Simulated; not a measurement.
# Cl6CdNi, revPBE with spin-orbit coupling: a self-consistent calculation at fixed positions

Program: an electronic-structure code (development build), plane waves with its own PAW datasets. The cell is a known structure type with other elements put in, at an estimated volume. It was generated, and needn't be a real material.

## Input

Lengths are in Å, energies in eV and positions fractional. Keys for the starting density, mixing and convergence are left out.

```yaml
crystal:
  lattice:
    - [6.41606458, 0.0, 0.0]
    - [-3.20803179, 5.55647875, 0.0]
    - [0.0, -3.7043155, 5.76290464]
  atoms:
    - { symbol: Cl, position: [0.421, 0.23, 0.249] }
    - { symbol: Cl, position: [0.019, 0.44, 0.249] }
    - { symbol: Cl, position: [0.809, 0.828, 0.249] }
    - { symbol: Cl, position: [0.579, 0.77, 0.751] }
    - { symbol: Cl, position: [0.981, 0.56, 0.751] }
    - { symbol: Cl, position: [0.191, 0.172, 0.751] }
    - { symbol: Cd, position: [0.5, 0.0, 0.5] }
    - { symbol: Ni, position: [0.0, 0.0, 0.0], spin: 2, spin_axis: [-0.72004, -0.62366, 0.30429] }
kpoints:
  mp_grid: { grid: [4, 4, 3], shift: [0.0, 0.5, 0.0] }
magnetization:
  noncollinear: true
  spin_orbit: true
scf:
  occupations: { method: fermi_dirac }
hamiltonian:
  pseudopotentials: { kind: paw_fr }
  xc: revpbe
basis:
  ecutwfc: 420
```

## Result

- Free energy: -20602.8464 eV per cell, -2575.3558 eV per atom (its zero depends on the PAW datasets)
- Energy extrapolated to zero smearing: -20602.7316 eV per cell
- Valence electrons: 80
- k-points at the start of the run: 24
- Spin: spinor wavefunctions
- Total spin moment of the cell: about (-0.3, -0.3, 0.1) μB

Electrons near each atom are the smooth valence density's integral over a sphere (radii in Å: Cl 1.28, Cd 1.40, Ni 1.38). The spheres may overlap, only waves up to 11 Å⁻¹ are summed, and the values aren't ionic charges. The spin moments are the program's own, under a smooth weight round each atom that overlaps its neighbours', so an atom can show some of a neighbour's spin and they needn't add up to the total.

| Atom | Electrons | Spin moment (x, y, z), μB |
|---|---|---|
| Cl 1 | 6.07 | 0.01, 0.00, 0.00 |
| Cl 2 | 6.07 | 0.01, 0.00, 0.00 |
| Cl 3 | 6.07 | 0.01, 0.00, 0.00 |
| Cl 4 | 6.07 | 0.01, 0.00, 0.00 |
| Cl 5 | 6.07 | 0.01, 0.00, 0.00 |
| Cl 6 | 6.07 | 0.01, 0.00, 0.00 |
| Cd 7 | 18.29 | 0.00, 0.00, 0.00 |
| Ni 8 | 17.13 | -0.35, -0.30, 0.15 |

Long-wave Fourier components of the smooth valence density, as its integral over the cell times exp(-iG·r), in electrons:

| h k l | d, Å | Re | Im |
|---|---|---|---|
| 0 0 1 | 5.763 | -0.87 | 0.00 |
| 0 1 -1 | 5.290 | 4.30 | 0.00 |
| 1 0 0 | 5.290 | 4.30 | 0.00 |
| 1 -1 0 | 5.290 | 4.30 | 0.00 |
| 0 1 0 | 4.674 | 28.5 | 0.00 |
| 1 0 -1 | 4.674 | 28.5 | 0.00 |
| 1 -1 1 | 4.674 | 28.5 | 0.00 |
| 1 0 1 | 3.412 | 31.2 | 0.00 |
| 1 -1 -1 | 3.412 | 31.2 | 0.00 |
| 0 1 -2 | 3.412 | 31.2 | 0.00 |
| 1 1 -1 | 3.208 | 17.6 | 0.00 |
| 1 -2 1 | 3.208 | 17.6 | 0.00 |
| 2 -1 0 | 3.208 | 17.6 | 0.00 |
| 0 1 1 | 2.936 | -3.33 | 0.00 |

This state isn't known to be the ground state.
